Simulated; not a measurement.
# Gd2Ru4Si2C2, r2SCAN: a self-consistent calculation at fixed positions

Program: an electronic-structure code (development build), plane waves with its own PAW datasets. The cell is strained, with displaced atoms. It was generated, and needn't be a real material.

## Input

Lengths are in Å, energies in eV and positions fractional. Keys for the starting density, mixing and convergence are left out.

```yaml
crystal:
  lattice:
    - [3.843611, -0.010585, 0.017961]
    - [1.937102, -5.540072, 0.010097]
    - [-0.033564, 0.001444, -7.181927]
  atoms:
    - { symbol: Gd, position: [0.048024, 0.920206, 0.762299] }
    - { symbol: Gd, position: [0.927603, 0.10924, 0.231871] }
    - { symbol: Ru, position: [0.677227, 0.661011, 0.435407] }
    - { symbol: Ru, position: [0.331809, 0.345216, 0.951159] }
    - { symbol: Ru, position: [0.322603, 0.33118, 0.557296] }
    - { symbol: Ru, position: [0.640699, 0.677267, 0.05229] }
    - { symbol: Si, position: [0.795564, 0.45261, 0.755647] }
    - { symbol: Si, position: [0.243241, 0.536282, 0.258417] }
    - { symbol: C, position: [0.446595, 0.01455, 0.034987] }
    - { symbol: C, position: [0.507891, 0.001968, 0.499288] }
kpoints:
  mp_grid: { grid: [5, 3, 3], shift: [0.0, 0.0, 0.0] }
magnetization:
  spin_polarized: false
scf:
  occupations: { method: fermi_dirac }
  lower_state_search: standard
hamiltonian:
  pseudopotentials: { kind: paw }
  xc: r2scan
basis:
  ecutwfc: 500
```

## Result

- Free energy: -44026.2097 eV per cell, -4402.6210 eV per atom (its zero depends on the PAW datasets)
- Energy extrapolated to zero smearing: -44026.0035 eV per cell
- Valence electrons: 116
- k-points at the start of the run: 23
- Spin: not polarised

Electrons near each atom are the smooth valence density's integral over a sphere (radii in Å: Gd 1.40, Ru 1.40, Si 1.40, C 1.06). The spheres may overlap, only waves up to 11 Å⁻¹ are summed, and the values aren't ionic charges.

| Atom | Electrons |
|---|---|
| Gd 1 | 15.84 |
| Gd 2 | 15.94 |
| Ru 3 | 15.52 |
| Ru 4 | 15.60 |
| Ru 5 | 15.61 |
| Ru 6 | 15.60 |
| Si 7 | 3.90 |
| Si 8 | 3.98 |
| C 9 | 4.02 |
| C 10 | 3.91 |

Long-wave Fourier components of the smooth valence density, as the integral over the cell of the density times exp(-iG·r), in electrons:

| h k l | d, Å | Re | Im |
|---|---|---|---|
| 0 0 1 | 7.182 | 3.58 | -1.68 |
| 0 1 0 | 5.535 | -1.54 | -2.22 |
| 0 1 -1 | 4.385 | 1.09 | -0.41 |
| 0 1 1 | 4.383 | 2.81 | 1.37 |
| 1 1 0 | 3.637 | -3.36 | -1.40 |
| 1 0 0 | 3.625 | -4.91 | -0.24 |
| 0 0 2 | 3.591 | 12.3 | -1.36 |
| 1 1 -1 | 3.256 | 18.8 | -1.45 |
| 1 0 -1 | 3.247 | -18.0 | -3.75 |
| 1 1 1 | 3.233 | -10.2 | -0.46 |
| 1 0 1 | 3.225 | 17.1 | 0.90 |
| 0 1 -2 | 3.013 | -21.4 | 3.80 |
| 0 1 2 | 3.012 | -29.6 | -1.76 |
| 0 2 0 | 2.767 | -4.63 | -0.88 |

This state isn't known to be the ground state. Spin polarisation was switched off, and a magnetic state may lie much lower.
